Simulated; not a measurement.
# SrCd2Sb2, r2SCAN: a self-consistent calculation at fixed positions

Program: an electronic-structure code (development build), plane waves with its own PAW datasets. The cell matches entry 7221362 of the Crystallography Open Database, at 1.005 times its volume per atom.

## Input

Lengths are in Å, energies in eV and positions fractional. Keys for the starting density, mixing and convergence are left out.

```yaml
crystal:
  lattice:
    - [2.358369, 4.084812, 0.0]
    - [-2.358369, 4.084812, 0.0]
    - [0.0, 0.0, 7.834854]
  atoms:
    - { symbol: Sr, position: [0.0, 0.0, 0.0] }
    - { symbol: Cd, position: [0.3333, 0.3334, 0.6308] }
    - { symbol: Cd, position: [0.6667, 0.6666, 0.3692] }
    - { symbol: Sb, position: [0.3333, 0.3334, 0.2508] }
    - { symbol: Sb, position: [0.6667, 0.6666, 0.7492] }
kpoints:
  mp_grid: { grid: [5, 5, 3], shift: [0.0, 0.0, 0.0] }
magnetization:
  spin_polarized: false
scf:
  occupations: { method: fermi_dirac, width: 0.0449 }
  lower_state_search: "off"
hamiltonian:
  pseudopotentials: { kind: paw }
  xc: r2scan
basis:
  ecutwfc: 500
```

## Result

- Free energy: -33092.9551 eV per cell, -6618.5910 eV per atom (its zero depends on the PAW datasets)
- Energy extrapolated to zero smearing: -33092.9550 eV per cell
- Valence electrons: 80
- k-points at the start of the run: 24
- Spin: not polarised

Electrons near each atom are the smooth valence density's integral over a sphere (radii in Å: Sr 1.40, Cd 1.40, Sb 1.40). The spheres may overlap, only waves up to 11 Å⁻¹ are summed, and the values aren't ionic charges.

| Atom | Electrons |
|---|---|
| Sr 1 | 8.00 |
| Cd 2 | 18.70 |
| Cd 3 | 18.70 |
| Sb 4 | 13.25 |
| Sb 5 | 13.25 |

Long-wave Fourier components of the smooth valence density, as its integral over the cell times exp(-iG·r), in electrons:

| h k l | d, Å | Re | Im |
|---|---|---|---|
| 0 0 1 | 7.835 | -17.0 | 0.00 |
| 0 1 0 | 4.085 | -20.8 | 0.00 |
| 1 0 0 | 4.085 | -20.8 | 0.00 |
| 1 1 0 | 4.085 | -20.8 | 0.00 |
| 0 0 2 | 3.917 | -17.9 | 0.00 |
| 0 1 1 | 3.622 | 17.0 | 0.00 |
| 0 1 -1 | 3.622 | 14.6 | 0.00 |
| 1 0 1 | 3.622 | 17.0 | 0.00 |
| 1 0 -1 | 3.622 | 14.6 | 0.00 |
| 1 1 1 | 3.622 | 14.6 | 0.00 |
| 1 1 -1 | 3.622 | 17.0 | 0.00 |
| 0 1 2 | 2.827 | -8.48 | 0.00 |
| 0 1 -2 | 2.827 | 35.9 | 0.00 |
| 1 0 2 | 2.827 | -8.50 | 0.00 |

This state isn't known to be the ground state.
